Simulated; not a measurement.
# B15P16, PBE: a self-consistent calculation at fixed positions

Program: an electronic-structure code (development build), plane waves with its own PAW datasets. The cell is a crystal's, with a point defect. It was generated, and needn't be a real material.

## Input

Lengths are in Å, energies in eV and positions fractional. Keys for the starting density, mixing and convergence are left out.

```yaml
crystal:
  lattice:
    - [-4.54047948, 4.54047948, 4.54047948]
    - [4.54047948, -4.54047948, 4.54047948]
    - [4.54047948, 4.54047948, -4.54047948]
  atoms:
    - { symbol: B, position: [0.0, 0.25, 0.75] }
    - { symbol: B, position: [0.0, 0.5, 0.5] }
    - { symbol: B, position: [0.0, 0.75, 0.25] }
    - { symbol: B, position: [0.25, 0.0, 0.75] }
    - { symbol: B, position: [0.25, 0.25, 0.5] }
    - { symbol: B, position: [0.25, 0.5, 0.25] }
    - { symbol: B, position: [0.25, 0.75, 0.0] }
    - { symbol: B, position: [0.5, 0.0, 0.5] }
    - { symbol: B, position: [0.5, 0.25, 0.25] }
    - { symbol: B, position: [0.5, 0.5, 0.0] }
    - { symbol: B, position: [0.5, 0.75, 0.75] }
    - { symbol: B, position: [0.75, 0.0, 0.25] }
    - { symbol: B, position: [0.75, 0.25, 0.0] }
    - { symbol: B, position: [0.75, 0.5, 0.75] }
    - { symbol: B, position: [0.75, 0.75, 0.5] }
    - { symbol: P, position: [0.25, 0.25, 0.25], spin: 0.5 }
    - { symbol: P, position: [0.25, 0.5, 0.0] }
    - { symbol: P, position: [0.25, 0.75, 0.75] }
    - { symbol: P, position: [0.25, 0.0, 0.5] }
    - { symbol: P, position: [0.5, 0.25, 0.0] }
    - { symbol: P, position: [0.5, 0.5, 0.75] }
    - { symbol: P, position: [0.5, 0.75, 0.5] }
    - { symbol: P, position: [0.5, 0.0, 0.25] }
    - { symbol: P, position: [0.75, 0.25, 0.75] }
    - { symbol: P, position: [0.75, 0.5, 0.5] }
    - { symbol: P, position: [0.75, 0.75, 0.25] }
    - { symbol: P, position: [0.75, 0.0, 0.0], spin: 0.5 }
    - { symbol: P, position: [0.0, 0.25, 0.5] }
    - { symbol: P, position: [0.0, 0.5, 0.25] }
    - { symbol: P, position: [0.0, 0.75, 0.0], spin: 0.5 }
    - { symbol: P, position: [0.0, 0.0, 0.75], spin: 0.5 }
kpoints:
  mp_grid: { grid: [3, 3, 3], shift: [0.0, 0.0, 0.0] }
magnetization:
  spin_polarized: true
scf:
  occupations: { method: fermi_dirac, width: 0.0159 }
hamiltonian:
  pseudopotentials: { kind: paw }
  xc: pbe
basis:
  ecutwfc: 420
total_charge: -1
```

## Result

- Free energy: -14430.1060 eV per cell, -465.4873 eV per atom (its zero depends on the PAW datasets)
- Energy extrapolated to zero smearing: -14430.1008 eV per cell
- Valence electrons: 126
- k-points at the start of the run: 4
- Spin: collinear
- Total spin moment of the cell: about 0.9 μB

Electrons near each atom are the smooth valence density's integral over a sphere (radii in Å: B 1.15, P 1.39). The spheres may overlap, only waves up to 11 Å⁻¹ are summed, and the values aren't ionic charges. The spin moments are the program's own, from other spheres that don't overlap.

| Atom | Electrons | Spin moment, μB |
|---|---|---|
| B 1 | 3.29 | 0.01 |
| B 2 | 3.31 | 0.01 |
| B 3 | 3.29 | 0.01 |
| B 4 | 3.29 | 0.01 |
| B 5 | 3.29 | 0.01 |
| B 6 | 3.29 | 0.01 |
| B 7 | 3.29 | 0.01 |
| B 8 | 3.31 | 0.01 |
| B 9 | 3.29 | 0.01 |
| B 10 | 3.31 | 0.01 |
| B 11 | 3.29 | 0.01 |
| B 12 | 3.29 | 0.01 |
| B 13 | 3.29 | 0.01 |
| B 14 | 3.29 | 0.01 |
| B 15 | 3.29 | 0.01 |
| P 16 | 4.94 | 0.06 |
| P 17 | 5.21 | 0.01 |
| P 18 | 5.21 | 0.01 |
| P 19 | 5.21 | 0.01 |
| P 20 | 5.21 | 0.01 |
| P 21 | 5.21 | 0.01 |
| P 22 | 5.21 | 0.01 |
| P 23 | 5.21 | 0.01 |
| P 24 | 5.21 | 0.01 |
| P 25 | 5.21 | 0.01 |
| P 26 | 5.21 | 0.01 |
| P 27 | 4.94 | 0.06 |
| P 28 | 5.21 | 0.01 |
| P 29 | 5.21 | 0.01 |
| P 30 | 4.94 | 0.06 |
| P 31 | 4.94 | 0.06 |

Long-wave Fourier components of the smooth valence density, as its integral over the cell times exp(-iG·r), in electrons:

| h k l | d, Å | Re | Im |
|---|---|---|---|
| 0 0 1 | 6.421 | -2.41 | 0.00 |
| 0 1 0 | 6.421 | -2.41 | 0.00 |
| 0 1 -1 | 6.421 | -2.41 | 0.00 |
| 1 0 0 | 6.421 | -2.41 | 0.00 |
| 1 0 -1 | 6.421 | -2.41 | 0.00 |
| 1 -1 0 | 6.421 | -2.41 | 0.00 |
| 1 1 -1 | 4.540 | -2.10 | 0.00 |
| 1 -1 1 | 4.540 | -2.10 | 0.00 |
| 1 -1 -1 | 4.540 | -2.10 | 0.00 |
| 0 1 1 | 3.707 | -1.75 | 0.07 |
| 0 1 -2 | 3.707 | -1.75 | 0.07 |
| 0 2 -1 | 3.707 | -1.75 | -0.07 |
| 1 0 1 | 3.707 | -1.75 | 0.07 |
| 1 0 -2 | 3.707 | -1.75 | 0.07 |

This state isn't known to be the ground state.
